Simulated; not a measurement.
# Se4Ga2Be, HSE06: a self-consistent calculation at fixed positions

Program: an electronic-structure code (development build), plane waves with its own PAW datasets. The cell is a known structure type with other elements put in, at an estimated volume. It was generated, and needn't be a real material.

## Input

Lengths are in Å, energies in eV and positions fractional. Keys for the starting density, mixing and convergence are left out.

```yaml
crystal:
  lattice:
    - [0.0, 5.59464, 0.0]
    - [5.59464, 0.0, 0.0]
    - [2.79732, 2.79732, -5.226405]
  atoms:
    - { symbol: Se, position: [0.39, 0.38, 0.74] }
    - { symbol: Se, position: [0.62, 0.13, 0.26] }
    - { symbol: Se, position: [0.87, 0.88, 0.74] }
    - { symbol: Se, position: [0.12, 0.61, 0.26] }
    - { symbol: Ga, position: [0.75, 0.25, 0.5] }
    - { symbol: Ga, position: [0.5, 0.5, 0.0] }
    - { symbol: Be, position: [0.0, 0.0, 0.0] }
kpoints:
  mp_grid: { grid: [2, 2, 2], shift: [0, 0, 0] }
magnetization:
  spin_polarized: false
scf:
  occupations: { method: fermi_dirac }
hamiltonian:
  pseudopotentials: { kind: paw }
  xc: hse06
basis:
  ecutwfc: 420
```

## Result

The hybrid ran on the mesh above. Its free energy and density were then corrected to a 4×4×4 mesh, by adding the change that a PBE run showed between the two meshes.

- Free energy: -29546.4198 eV per cell, -4220.9171 eV per atom (its zero depends on the PAW datasets)
- Valence electrons: 92
- k-points at the start of the run: 4
- Spin: not polarised

Electrons near each atom are the smooth valence density's integral over a sphere (radii in Å: Se 1.40, Ga 1.40, Be 1.31). The spheres may overlap, only waves up to 11 Å⁻¹ are summed, and the values aren't ionic charges.

| Atom | Electrons |
|---|---|
| Se 1 | 15.17 |
| Se 2 | 15.17 |
| Se 3 | 15.17 |
| Se 4 | 15.17 |
| Ga 5 | 12.49 |
| Ga 6 | 12.26 |
| Be 7 | 1.51 |

Long-wave Fourier components of the smooth valence density, as its integral over the cell times exp(-iG·r), in electrons:

| h k l | d, Å | Re | Im |
|---|---|---|---|
| 0 0 1 | 5.226 | -2.32 | 0.00 |
| 0 1 0 | 4.933 | -11.0 | -12.2 |
| 0 1 1 | 4.933 | -11.0 | 12.2 |
| 1 0 0 | 4.933 | -11.0 | 12.2 |
| 1 0 1 | 4.933 | -11.0 | -12.2 |
| 1 1 1 | 3.956 | 0.64 | 0.00 |
| 1 -1 0 | 3.956 | 0.64 | 0.00 |
| 1 1 0 | 3.154 | 19.1 | 44.9 |
| 1 1 2 | 3.154 | 19.1 | -44.9 |
| 1 -1 1 | 3.154 | 19.1 | 44.9 |
| 1 -1 -1 | 3.154 | 19.1 | -44.9 |
| 0 1 2 | 2.958 | -7.46 | -7.94 |
| 0 1 -1 | 2.958 | -7.46 | 7.94 |
| 1 0 2 | 2.958 | -7.46 | 7.94 |

This state isn't known to be the ground state.
